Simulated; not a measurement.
# ScBa3, PBE0: a self-consistent calculation at fixed positions

Program: an electronic-structure code (development build), plane waves with its own PAW datasets. The cell is a known structure type with other elements put in, at an estimated volume. It was generated, and needn't be a real material.

## Input

Lengths are in Å, energies in eV and positions fractional. Keys for the starting density, mixing and convergence are left out.

```yaml
crystal:
  lattice:
    - [4.972921, 0.0, 0.0]
    - [0.0, 4.972921, 0.0]
    - [0.0, 0.0, 4.972921]
  atoms:
    - { symbol: Sc, position: [0.0, 0.0, 0.0] }
    - { symbol: Ba, position: [0.0, 0.5, 0.5] }
    - { symbol: Ba, position: [0.5, 0.0, 0.5] }
    - { symbol: Ba, position: [0.5, 0.5, 0.0] }
kpoints:
  mp_grid: { grid: [2, 2, 2], shift: [0, 0, 0] }
magnetization:
  spin_polarized: false
scf:
  occupations: { method: fermi_dirac }
hamiltonian:
  pseudopotentials: { kind: paw }
  xc: pbe0
basis:
  ecutwfc: 420
```

## Result

The hybrid ran on the mesh above. Its free energy and density were then corrected to a 4×4×4 mesh, by adding the change that a PBE run showed between the two meshes.

- Free energy: -19992.0337 eV per cell, -4998.0084 eV per atom (its zero depends on the PAW datasets)
- Valence electrons: 41
- k-points at the start of the run: 4
- Spin: not polarised

Electrons near each atom are the smooth valence density's integral over a sphere (radii in Å: Sc 1.40, Ba 1.40). The spheres may overlap, only waves up to 11 Å⁻¹ are summed, and the values aren't ionic charges.

| Atom | Electrons |
|---|---|
| Sc 1 | 9.44 |
| Ba 2 | 7.56 |
| Ba 3 | 7.56 |
| Ba 4 | 7.56 |

Long-wave Fourier components of the smooth valence density, as its integral over the cell times exp(-iG·r), in electrons:

| h k l | d, Å | Re | Im |
|---|---|---|---|
| 0 0 1 | 4.973 | 2.17 | 0.00 |
| 0 1 0 | 4.973 | 2.17 | 0.00 |
| 1 0 0 | 4.973 | 2.17 | 0.00 |
| 0 1 1 | 3.516 | 2.64 | 0.00 |
| 0 1 -1 | 3.516 | 2.64 | 0.00 |
| 1 0 1 | 3.516 | 2.64 | 0.00 |
| 1 0 -1 | 3.516 | 2.64 | 0.00 |
| 1 1 0 | 3.516 | 2.64 | 0.00 |
| 1 -1 0 | 3.516 | 2.64 | 0.00 |
| 1 1 1 | 2.871 | 15.1 | 0.00 |
| 1 1 -1 | 2.871 | 15.1 | 0.00 |
| 1 -1 1 | 2.871 | 15.1 | 0.00 |
| 1 -1 -1 | 2.871 | 15.1 | 0.00 |
| 0 0 2 | 2.486 | 11.8 | 0.00 |

This state isn't known to be the ground state.
